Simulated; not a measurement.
# Fe2Rb2S4, r2SCAN: a self-consistent calculation at fixed positions

Program: an electronic-structure code (development build), plane waves with its own PAW datasets. The cell matches entry 1008339 of the Crystallography Open Database, at 1.021 times its volume per atom.

## Input

Lengths are in Å, energies in eV and positions fractional. Keys for the starting density, mixing and convergence are left out.

```yaml
crystal:
  lattice:
    - [3.63684635, 5.90364439, 0.0]
    - [3.63684635, -5.90364439, 0.0]
    - [2.04838586, 0.0, -5.06994407]
  symmetry: { detect: false, time_reversal: true }
  atoms:
    - { symbol: Fe, position: [0.9976, 0.0024, 0.75], spin: 4.0 }
    - { symbol: Fe, position: [0.0024, 0.9976, 0.25], spin: 4.0 }
    - { symbol: Rb, position: [0.3553, 0.6447, 0.75] }
    - { symbol: Rb, position: [0.6447, 0.3553, 0.25] }
    - { symbol: S, position: [0.2966, 0.0844, 0.9019] }
    - { symbol: S, position: [0.9156, 0.7034, 0.5981] }
    - { symbol: S, position: [0.7034, 0.9156, 0.0981] }
    - { symbol: S, position: [0.0844, 0.2966, 0.4019] }
kpoints:
  mp_grid: { grid: [3, 3, 4], shift: [0.0, 0.0, 0.0] }
magnetization:
  spin_polarized: true
scf:
  occupations: { method: tetrahedron }
  lower_state_search: standard
hamiltonian:
  pseudopotentials: { kind: paw }
  xc: r2scan
basis:
  ecutwfc: 500
```

## Result

- Free energy: -19159.5115 eV per cell, -2394.9389 eV per atom (its zero depends on the PAW datasets)
- Valence electrons: 74
- k-points at the start of the run: 19
- Spin: collinear
- Total spin moment of the cell: about 0.0 μB

Electrons near each atom are the smooth valence density's integral over a sphere (radii in Å: Fe 1.40, Rb 1.40, S 1.32). The spheres may overlap, only waves up to 11 Å⁻¹ are summed, and the values aren't ionic charges. The spin moments are the program's own, from other spheres that don't overlap.

| Atom | Electrons | Spin moment, μB |
|---|---|---|
| Fe 1 | 15.74 | 3.32 |
| Fe 2 | 15.74 | -3.32 |
| Rb 3 | 7.45 | 0.00 |
| Rb 4 | 7.45 | 0.00 |
| S 5 | 5.39 | 0.00 |
| S 6 | 5.39 | 0.00 |
| S 7 | 5.39 | 0.00 |
| S 8 | 5.39 | 0.00 |

Long-wave Fourier components of the smooth valence density, as its integral over the cell times exp(-iG·r), in electrons:

| h k l | d, Å | Re | Im |
|---|---|---|---|
| 1 -1 0 | 5.904 | 29.9 | 0.00 |
| 0 1 0 | 5.856 | 25.7 | 0.00 |
| 1 0 0 | 5.856 | 25.7 | 0.00 |
| 0 1 1 | 4.655 | -3.40 | 0.00 |
| 1 0 1 | 4.655 | 3.40 | 0.00 |
| 1 -1 1 | 3.846 | -2.86 | 0.00 |
| 1 -1 -1 | 3.846 | 2.86 | 0.00 |
| 1 -2 0 | 3.399 | 30.8 | 0.00 |
| 2 -1 0 | 3.399 | 30.8 | 0.00 |
| 1 1 0 | 3.372 | 24.3 | 0.00 |
| 0 1 -1 | 3.334 | 14.6 | 0.00 |
| 1 0 -1 | 3.334 | -14.6 | 0.00 |
| 1 -2 -1 | 3.108 | 3.10 | 0.00 |
| 2 -1 1 | 3.108 | -3.10 | 0.00 |

This state isn't known to be the ground state.
